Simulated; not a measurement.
# O2Fe2Cs2, a composed functional: a self-consistent calculation at fixed positions

Program: an electronic-structure code (development build), plane waves with its own PAW datasets. The cell is a known structure type with other elements put in, at an estimated volume. It was generated, and needn't be a real material.

## Input

Lengths are in Å, energies in eV and positions fractional. Keys for the starting density, mixing and convergence are left out.

```yaml
crystal:
  lattice:
    - [5.93330607, 0.0, 0.0]
    - [2.96665303, -5.14877004, 0.0]
    - [0.0, 0.0, -5.11557878]
  atoms:
    - { symbol: O, position: [0.8739, 0.2522, 0.75], spin: 0.0 }
    - { symbol: O, position: [0.1261, 0.7478, 0.25], spin: 0.0 }
    - { symbol: Fe, position: [0.0, 0.0, 0.0], spin: 4.0 }
    - { symbol: Fe, position: [0.0, 0.0, 0.5], spin: -4.0 }
    - { symbol: Cs, position: [0.3285, 0.343, 0.75], spin: 0.0 }
    - { symbol: Cs, position: [0.6715, 0.657, 0.25], spin: 0.0 }
kpoints:
  mp_grid: { grid: [4, 4, 4], shift: [0, 0, 0] }
magnetization:
  spin_polarized: true
scf:
  occupations: { method: fermi_dirac }
hamiltonian:
  pseudopotentials: { kind: paw }
  xc:
    exchange: pbe
    correlation: pbe
    exx: { coeff: 0.141, omega: 0.106 }
basis:
  ecutwfc: 420
```

## Result

- Free energy: -21441.8514 eV per cell, -3573.6419 eV per atom (its zero depends on the PAW datasets)
- Energy extrapolated to zero smearing: -21441.8512 eV per cell
- Valence electrons: 62
- k-points at the start of the run: 24
- Spin: collinear
- Total spin moment of the cell: about 0.0 μB

Electrons near each atom are the smooth valence density's integral over a sphere (radii in Å: O 0.95, Fe 1.40, Cs 1.40). The spheres may overlap, only waves up to 11 Å⁻¹ are summed, and the values aren't ionic charges. The spin moments are the program's own, from other spheres that don't overlap.

| Atom | Electrons | Spin moment, μB |
|---|---|---|
| O 1 | 5.72 | 0.00 |
| O 2 | 5.72 | 0.00 |
| Fe 3 | 16.13 | 2.53 |
| Fe 4 | 16.13 | -2.53 |
| Cs 5 | 6.71 | 0.00 |
| Cs 6 | 6.71 | 0.00 |

Long-wave Fourier components of the smooth valence density, as its integral over the cell times exp(-iG·r), in electrons:

| h k l | d, Å | Re | Im |
|---|---|---|---|
| 0 1 0 | 5.149 | 21.3 | 0.00 |
| 1 0 0 | 5.141 | 30.3 | 0.00 |
| 1 1 0 | 5.141 | 30.3 | 0.00 |
| 0 1 1 | 3.629 | 16.9 | 0.00 |
| 0 1 -1 | 3.629 | -16.9 | 0.00 |
| 1 0 1 | 3.626 | 0.20 | 0.00 |
| 1 0 -1 | 3.626 | -0.18 | 0.00 |
| 1 1 1 | 3.626 | -0.20 | 0.00 |
| 1 1 -1 | 3.626 | 0.18 | 0.00 |
| 1 2 0 | 2.971 | 21.9 | 0.00 |
| 1 -1 0 | 2.971 | 21.9 | 0.00 |
| 2 1 0 | 2.967 | 37.2 | 0.00 |
| 0 2 0 | 2.574 | 11.0 | 0.00 |
| 2 0 0 | 2.571 | 18.1 | 0.00 |

This state isn't known to be the ground state.
